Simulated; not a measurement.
# Y4Cl4S4, PBE: a self-consistent calculation at fixed positions

Program: an electronic-structure code (development build), plane waves with its own PAW datasets. The cell is a known structure type with other elements put in, then strained and with its atoms displaced. It was generated, and needn't be a real material.

## Input

Lengths are in Å, energies in eV and positions fractional. Keys for the starting density, mixing and convergence are left out.

```yaml
crystal:
  lattice:
    - [4.434756, -0.077127, -0.015116]
    - [-2.284173, 4.038224, 0.005778]
    - [-0.062197, -0.008459, 18.708406]
  atoms:
    - { symbol: "Y", position: [0.325882, 0.65622, 0.251232] }
    - { symbol: "Y", position: [0.639411, 0.316822, 0.748801] }
    - { symbol: Cl, position: [0.325238, 0.685936, 0.74908] }
    - { symbol: Cl, position: [0.669915, 0.335932, 0.252141] }
    - { symbol: S, position: [0.328349, 0.675317, 0.085832] }
    - { symbol: S, position: [0.659973, 0.336137, 0.586562] }
    - { symbol: S, position: [0.291036, 0.640472, 0.414131] }
    - { symbol: S, position: [0.661088, 0.324901, 0.912098] }
    - { symbol: Cl, position: [0.995334, 0.995855, 0.245809] }
    - { symbol: Cl, position: [0.98054, 0.986636, 0.750798] }
    - { symbol: "Y", position: [0.995854, 0.000301, 0.999785] }
    - { symbol: "Y", position: [0.984357, 0.003887, 0.500584] }
kpoints:
  mp_grid: { grid: [5, 5, 1], shift: [0.0, 0.0, 0.5] }
magnetization:
  spin_polarized: false
scf:
  occupations: { method: fermi_dirac }
  lower_state_search: "off"
hamiltonian:
  pseudopotentials: { kind: paw }
  xc: pbe
basis:
  ecutwfc: 420
```

## Result

- Free energy: -23340.2601 eV per cell, -1945.0217 eV per atom (its zero depends on the PAW datasets)
- Energy extrapolated to zero smearing: -23340.2601 eV per cell
- Valence electrons: 96
- k-points at the start of the run: 13
- Spin: not polarised

Electrons near each atom are the smooth valence density's integral over a sphere (radii in Å: Y 1.40, Cl 1.28, S 1.32). The spheres may overlap, only waves up to 11 Å⁻¹ are summed, and the values aren't ionic charges.

| Atom | Electrons |
|---|---|
| Y 1 | 8.92 |
| Y 2 | 8.93 |
| Cl 3 | 6.46 |
| Cl 4 | 6.45 |
| S 5 | 5.20 |
| S 6 | 5.21 |
| S 7 | 5.21 |
| S 8 | 5.20 |
| Cl 9 | 6.45 |
| Cl 10 | 6.46 |
| Y 11 | 8.51 |
| Y 12 | 8.51 |

Long-wave Fourier components of the smooth valence density, as its integral over the cell times exp(-iG·r), in electrons:

| h k l | d, Å | Re | Im |
|---|---|---|---|
| 0 0 1 | 18.708 | -0.10 | 0.15 |
| 0 0 2 | 9.354 | -15.7 | -0.17 |
| 0 0 3 | 6.236 | 0.05 | 0.08 |
| 0 0 4 | 4.677 | 41.1 | 0.13 |
| 0 1 0 | 3.998 | 3.94 | -0.25 |
| 1 -1 0 | 3.934 | 2.76 | 0.12 |
| 0 1 -1 | 3.910 | -8.70 | -1.32 |
| 0 1 1 | 3.909 | 10.8 | 2.30 |
| 1 -1 -1 | 3.854 | -10.4 | -0.43 |
| 1 -1 1 | 3.846 | 10.6 | -0.40 |
| 1 0 0 | 3.822 | 3.81 | 0.05 |
| 1 0 -1 | 3.749 | 9.25 | 1.51 |
| 0 0 5 | 3.742 | -0.31 | -0.08 |
| 1 0 1 | 3.740 | -10.0 | -1.92 |

This state isn't known to be the ground state.
